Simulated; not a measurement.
# K2NaF6Mo, PBE: a self-consistent calculation at fixed positions

Program: an electronic-structure code (development build), plane waves with its own PAW datasets. The cell matches entry 1527543 of the Crystallography Open Database, at 1.016 times its volume per atom.

## Input

Lengths are in Å, energies in eV and positions fractional. Keys for the starting density, mixing and convergence are left out.

```yaml
crystal:
  lattice:
    - [0.0, 4.2733, 4.2733]
    - [4.2733, 0.0, 4.2733]
    - [4.2733, 4.2733, 0.0]
  atoms:
    - { symbol: K, position: [0.25, 0.25, 0.25] }
    - { symbol: K, position: [0.75, 0.75, 0.75] }
    - { symbol: Na, position: [0.5, 0.5, 0.5] }
    - { symbol: F, position: [0.76, 0.24, 0.24] }
    - { symbol: F, position: [0.24, 0.76, 0.24] }
    - { symbol: F, position: [0.24, 0.76, 0.76] }
    - { symbol: F, position: [0.76, 0.24, 0.76] }
    - { symbol: F, position: [0.24, 0.24, 0.76] }
    - { symbol: F, position: [0.76, 0.76, 0.24] }
    - { symbol: Mo, position: [0.0, 0.0, 0.0] }
kpoints:
  mp_grid: { grid: [4, 4, 4], shift: [0.0, 0.0, 0.0] }
magnetization:
  spin_polarized: false
scf:
  occupations: { method: fermi_dirac }
  lower_state_search: "off"
hamiltonian:
  pseudopotentials: { kind: paw }
  xc: pbe
basis:
  ecutwfc: 420
```

## Result

- Free energy: -14376.5951 eV per cell, -1437.6595 eV per atom (its zero depends on the PAW datasets)
- Energy extrapolated to zero smearing: -14376.3922 eV per cell
- Valence electrons: 83
- k-points at the start of the run: 8
- Spin: not polarised

Electrons near each atom are the smooth valence density's integral over a sphere (radii in Å: K 1.40, Na 1.40, F 0.96, Mo 1.40). The spheres may overlap, only waves up to 11 Å⁻¹ are summed, and the values aren't ionic charges.

| Atom | Electrons |
|---|---|
| K 1 | 7.80 |
| K 2 | 7.80 |
| Na 3 | 8.55 |
| F 4 | 6.72 |
| F 5 | 6.72 |
| F 6 | 6.72 |
| F 7 | 6.72 |
| F 8 | 6.72 |
| F 9 | 6.72 |
| Mo 10 | 12.85 |

Long-wave Fourier components of the smooth valence density, as its integral over the cell times exp(-iG·r), in electrons:

| h k l | d, Å | Re | Im |
|---|---|---|---|
| 0 0 1 | 4.934 | 5.43 | 0.00 |
| 0 1 0 | 4.934 | 5.43 | 0.00 |
| 1 0 0 | 4.934 | 5.43 | 0.00 |
| 1 1 1 | 4.934 | 5.43 | 0.00 |
| 0 1 1 | 4.273 | 17.3 | 0.00 |
| 1 0 1 | 4.273 | 17.3 | 0.00 |
| 1 1 0 | 4.273 | 17.3 | 0.00 |
| 0 1 -1 | 3.022 | 13.7 | 0.00 |
| 1 0 -1 | 3.022 | 13.7 | 0.00 |
| 1 1 2 | 3.022 | 13.7 | 0.00 |
| 1 2 1 | 3.022 | 13.7 | 0.00 |
| 1 -1 0 | 3.022 | 13.7 | 0.00 |
| 2 1 1 | 3.022 | 13.7 | 0.00 |
| 0 1 2 | 2.577 | -0.35 | 0.00 |

This state isn't known to be the ground state.
